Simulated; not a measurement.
# Li2PdGe, HSE06: a self-consistent calculation at fixed positions

Program: an electronic-structure code (development build), plane waves with its own PAW datasets. The cell is a known structure type with other elements put in, at an estimated volume. It was generated, and needn't be a real material.

## Input

Lengths are in Å, energies in eV and positions fractional. Keys for the starting density, mixing and convergence are left out.

```yaml
crystal:
  lattice:
    - [0.0, 2.97230495, 2.97230495]
    - [2.97230495, 0.0, 2.97230495]
    - [2.97230495, 2.97230495, 0.0]
  atoms:
    - { symbol: Li, position: [0.25, 0.25, 0.25] }
    - { symbol: Pd, position: [0.75, 0.75, 0.75], spin: 1.0 }
    - { symbol: Li, position: [0.5, 0.5, 0.5] }
    - { symbol: Ge, position: [0.0, 0.0, 0.0] }
kpoints:
  mp_grid: { grid: [3, 3, 3], shift: [0, 0, 0] }
magnetization:
  spin_polarized: true
scf:
  occupations: { method: fermi_dirac }
hamiltonian:
  pseudopotentials: { kind: paw }
  xc: hse06
basis:
  ecutwfc: 420
```

## Result

The hybrid ran on the mesh above. Its free energy and density were then corrected to a 5×5×5 mesh, by adding the change that a PBE run showed between the two meshes.

- Free energy: -11682.9531 eV per cell, -2920.7383 eV per atom (its zero depends on the PAW datasets)
- Valence electrons: 38
- k-points at the start of the run: 4
- Spin: collinear, with every site's spin moment under 0.01 μB

Electrons near each atom are the smooth valence density's integral over a sphere (radii in Å: Li 1.40, Pd 1.40, Ge 1.40). The spheres may overlap, only waves up to 11 Å⁻¹ are summed, and the values aren't ionic charges.

| Atom | Electrons |
|---|---|
| Li 1 | 3.12 |
| Pd 2 | 17.55 |
| Li 3 | 3.08 |
| Ge 4 | 13.15 |

Long-wave Fourier components of the smooth valence density, as the integral over the cell of the density times exp(-iG·r), in electrons:

| h k l | d, Å | Re | Im |
|---|---|---|---|
| 0 0 1 | 3.432 | 8.34 | 10.8 |
| 0 1 0 | 3.432 | 8.34 | 10.8 |
| 1 0 0 | 3.432 | 8.34 | 10.8 |
| 1 1 1 | 3.432 | 8.34 | -10.8 |
| 0 1 1 | 2.972 | -1.99 | 0.00 |
| 1 0 1 | 2.972 | -1.99 | 0.00 |
| 1 1 0 | 2.972 | -1.99 | 0.00 |
| 0 1 -1 | 2.102 | 18.5 | 0.00 |
| 1 0 -1 | 2.102 | 18.5 | 0.00 |
| 1 1 2 | 2.102 | 18.5 | 0.00 |
| 1 2 1 | 2.102 | 18.5 | 0.00 |
| 1 -1 0 | 2.102 | 18.5 | 0.00 |
| 2 1 1 | 2.102 | 18.5 | 0.00 |
| 0 1 2 | 1.792 | 5.23 | -4.74 |

This state isn't known to be the ground state.
